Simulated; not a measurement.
# CeS2Cs, PBE: a self-consistent calculation at fixed positions

Program: an electronic-structure code (development build), plane waves with its own PAW datasets. The cell is a known structure type with other elements put in, then strained and with its atoms displaced. It was generated, and needn't be a real material.

## Input

Lengths are in Å, energies in eV and positions fractional. Keys for the starting density, mixing and convergence are left out.

```yaml
crystal:
  lattice:
    - [2.139194, 3.735036, 0.007957]
    - [-2.113127, 3.719986, -0.047092]
    - [0.092647, -2.526601, 7.730454]
  atoms:
    - { symbol: Ce, position: [0.494681, 0.505313, 0.510805] }
    - { symbol: S, position: [0.220998, 0.243976, 0.675063] }
    - { symbol: S, position: [0.764132, 0.777641, 0.305908] }
    - { symbol: Cs, position: [0.001533, 0.970439, 0.994646] }
kpoints:
  mp_grid: { grid: [5, 5, 3], shift: [0.5, 0.0, 0.5] }
magnetization:
  spin_polarized: false
scf:
  occupations: { method: fermi_dirac }
  lower_state_search: "off"
hamiltonian:
  pseudopotentials: { kind: paw }
  xc: pbe
basis:
  ecutwfc: 420
```

## Result

- Free energy: -14057.4058 eV per cell, -3514.3514 eV per atom (its zero depends on the PAW datasets)
- Energy extrapolated to zero smearing: -14057.2492 eV per cell
- Valence electrons: 33
- k-points at the start of the run: 38
- Spin: not polarised

Electrons near each atom are the smooth valence density's integral over a sphere (radii in Å: Ce 1.40, S 1.32, Cs 1.40). The spheres may overlap, only waves up to 11 Å⁻¹ are summed, and the values aren't ionic charges.

| Atom | Electrons |
|---|---|
| Ce 1 | 9.31 |
| S 2 | 5.42 |
| S 3 | 5.33 |
| Cs 4 | 6.72 |

Long-wave Fourier components of the smooth valence density, as its integral over the cell times exp(-iG·r), in electrons:

| h k l | d, Å | Re | Im |
|---|---|---|---|
| 0 0 1 | 7.715 | -7.04 | 0.63 |
| 0 0 2 | 3.858 | 5.70 | -1.20 |
| 1 1 -1 | 3.686 | -0.64 | 0.08 |
| 1 0 0 | 3.668 | -0.85 | -0.20 |
| 0 1 0 | 3.620 | -1.12 | 0.90 |
| 0 1 -1 | 3.537 | 3.23 | 1.65 |
| 1 1 0 | 3.537 | 3.05 | 0.86 |
| 1 0 -1 | 3.510 | 3.11 | 0.50 |
| 1 1 -2 | 3.149 | 13.1 | 0.33 |
| 1 0 1 | 3.145 | 13.3 | 0.45 |
| 0 1 1 | 3.067 | 12.7 | 0.16 |
| 0 1 -2 | 2.921 | 1.71 | -0.76 |
| 1 1 1 | 2.888 | 1.41 | 0.98 |
| 1 0 -2 | 2.868 | 1.61 | -1.16 |

This state isn't known to be the ground state.
